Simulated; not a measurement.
# Na2Te, a composed functional: a self-consistent calculation at fixed positions

Program: an electronic-structure code (development build), plane waves with its own PAW datasets. The cell is strained, with displaced atoms. It was generated, and needn't be a real material.

## Input

Lengths are in Å, energies in eV and positions fractional. Keys for the starting density, mixing and convergence are left out.

```yaml
crystal:
  lattice:
    - [0.024497, 3.545622, 3.594526]
    - [3.596987, -0.005335, 3.624358]
    - [3.575936, 3.554403, 0.015716]
  atoms:
    - { symbol: Na, position: [0.344638, 0.225346, 0.141592] }
    - { symbol: Na, position: [0.821473, 0.733218, 0.790151] }
    - { symbol: Te, position: [0.032602, 0.894499, 0.082644] }
kpoints:
  mp_grid: { grid: [5, 4, 5], shift: [0.5, 0.0, 0.5] }
magnetization:
  spin_polarized: false
scf:
  occupations: { method: gaussian, width: 0.0541 }
  lower_state_search: "off"
hamiltonian:
  pseudopotentials: { kind: paw }
  xc: { exchange: slater, correlation: pbe }
basis:
  ecutwfc: 420
```

## Result

- Free energy: -9679.8611 eV per cell, -3226.6204 eV per atom (its zero depends on the PAW datasets)
- Energy extrapolated to zero smearing: -9679.8611 eV per cell
- Valence electrons: 34
- k-points at the start of the run: 51
- Spin: not polarised

Electrons near each atom are the smooth valence density's integral over a sphere (radii in Å: Na 1.40, Te 1.40). The spheres may overlap, only waves up to 11 Å⁻¹ are summed, and the values aren't ionic charges.

| Atom | Electrons |
|---|---|
| Na 1 | 8.35 |
| Na 2 | 8.35 |
| Te 3 | 14.19 |

Long-wave Fourier components of the smooth valence density, as its integral over the cell times exp(-iG·r), in electrons:

| h k l | d, Å | Re | Im |
|---|---|---|---|
| 0 1 0 | 4.151 | 9.77 | 7.42 |
| 1 1 1 | 4.142 | 6.00 | 0.35 |
| 0 0 1 | 4.119 | 16.8 | -4.50 |
| 1 0 0 | 4.105 | 10.7 | -1.86 |
| 1 1 0 | 3.601 | -3.33 | 10.2 |
| 0 1 1 | 3.574 | -1.02 | -2.65 |
| 1 0 1 | 3.553 | -4.34 | -3.18 |
| 1 2 1 | 2.553 | 17.7 | 3.96 |
| 0 1 -1 | 2.534 | 14.1 | 6.37 |
| 2 1 1 | 2.524 | 16.4 | -9.48 |
| 1 1 2 | 2.521 | 14.3 | -3.96 |
| 1 0 -1 | 2.521 | 15.3 | -4.67 |
| 1 -1 0 | 2.518 | 14.8 | -13.4 |
| 1 2 0 | 2.177 | 3.09 | 5.91 |

This state isn't known to be the ground state.
